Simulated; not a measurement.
# Cs2Cl6Pt, a composed functional: a self-consistent calculation at fixed positions

Program: an electronic-structure code (development build), plane waves with its own PAW datasets. The cell is a known structure type with other elements put in, at an estimated volume. It was generated, and needn't be a real material.

## Input

Lengths are in Å, energies in eV and positions fractional. Keys for the starting density, mixing and convergence are left out.

```yaml
crystal:
  lattice:
    - [0.0, 5.139408, 5.139408]
    - [5.139408, 0.0, 5.139408]
    - [5.139408, 5.139408, 0.0]
  atoms:
    - { symbol: Cs, position: [0.25, 0.25, 0.25] }
    - { symbol: Cs, position: [0.75, 0.75, 0.75] }
    - { symbol: Cl, position: [0.7698, 0.2302, 0.2302] }
    - { symbol: Cl, position: [0.2302, 0.7698, 0.2302] }
    - { symbol: Cl, position: [0.2302, 0.7698, 0.7698] }
    - { symbol: Cl, position: [0.7698, 0.2302, 0.7698] }
    - { symbol: Cl, position: [0.2302, 0.2302, 0.7698] }
    - { symbol: Cl, position: [0.7698, 0.7698, 0.2302] }
    - { symbol: Pt, position: [0.0, 0.0, 0.0] }
kpoints:
  mp_grid: { grid: [3, 3, 3], shift: [0.0, 0.0, 0.0] }
magnetization:
  spin_polarized: false
scf:
  occupations: { method: fermi_dirac, width: 0.0254 }
  lower_state_search: "off"
hamiltonian:
  pseudopotentials: { kind: paw }
  xc: { exchange: r2scan, correlation: pbesol }
basis:
  ecutwfc: 500
```

## Result

- Free energy: -30475.5370 eV per cell, -3386.1708 eV per atom (its zero depends on the PAW datasets)
- Energy extrapolated to zero smearing: -30475.5370 eV per cell
- Valence electrons: 78
- k-points at the start of the run: 4
- Spin: not polarised

Electrons near each atom are the smooth valence density's integral over a sphere (radii in Å: Cs 1.40, Cl 1.28, Pt 1.40). The spheres may overlap, only waves up to 11 Å⁻¹ are summed, and the values aren't ionic charges.

| Atom | Electrons |
|---|---|
| Cs 1 | 6.69 |
| Cs 2 | 6.69 |
| Cl 3 | 6.24 |
| Cl 4 | 6.24 |
| Cl 5 | 6.24 |
| Cl 6 | 6.24 |
| Cl 7 | 6.24 |
| Cl 8 | 6.24 |
| Pt 9 | 16.97 |

Long-wave Fourier components of the smooth valence density, as its integral over the cell times exp(-iG·r), in electrons:

| h k l | d, Å | Re | Im |
|---|---|---|---|
| 0 0 1 | 5.934 | 19.9 | 0.00 |
| 0 1 0 | 5.934 | 19.9 | 0.00 |
| 1 0 0 | 5.934 | 19.9 | 0.00 |
| 1 1 1 | 5.934 | 19.9 | 0.00 |
| 0 1 1 | 5.139 | 14.3 | 0.00 |
| 1 0 1 | 5.139 | 14.3 | 0.00 |
| 1 1 0 | 5.139 | 14.3 | 0.00 |
| 0 1 -1 | 3.634 | 12.2 | 0.00 |
| 1 0 -1 | 3.634 | 12.2 | 0.00 |
| 1 1 2 | 3.634 | 12.2 | 0.00 |
| 1 -1 0 | 3.634 | 12.2 | 0.00 |
| 1 2 1 | 3.634 | 12.2 | 0.00 |
| 2 1 1 | 3.634 | 12.2 | 0.00 |
| 0 1 2 | 3.099 | 10.1 | 0.00 |

This state isn't known to be the ground state.
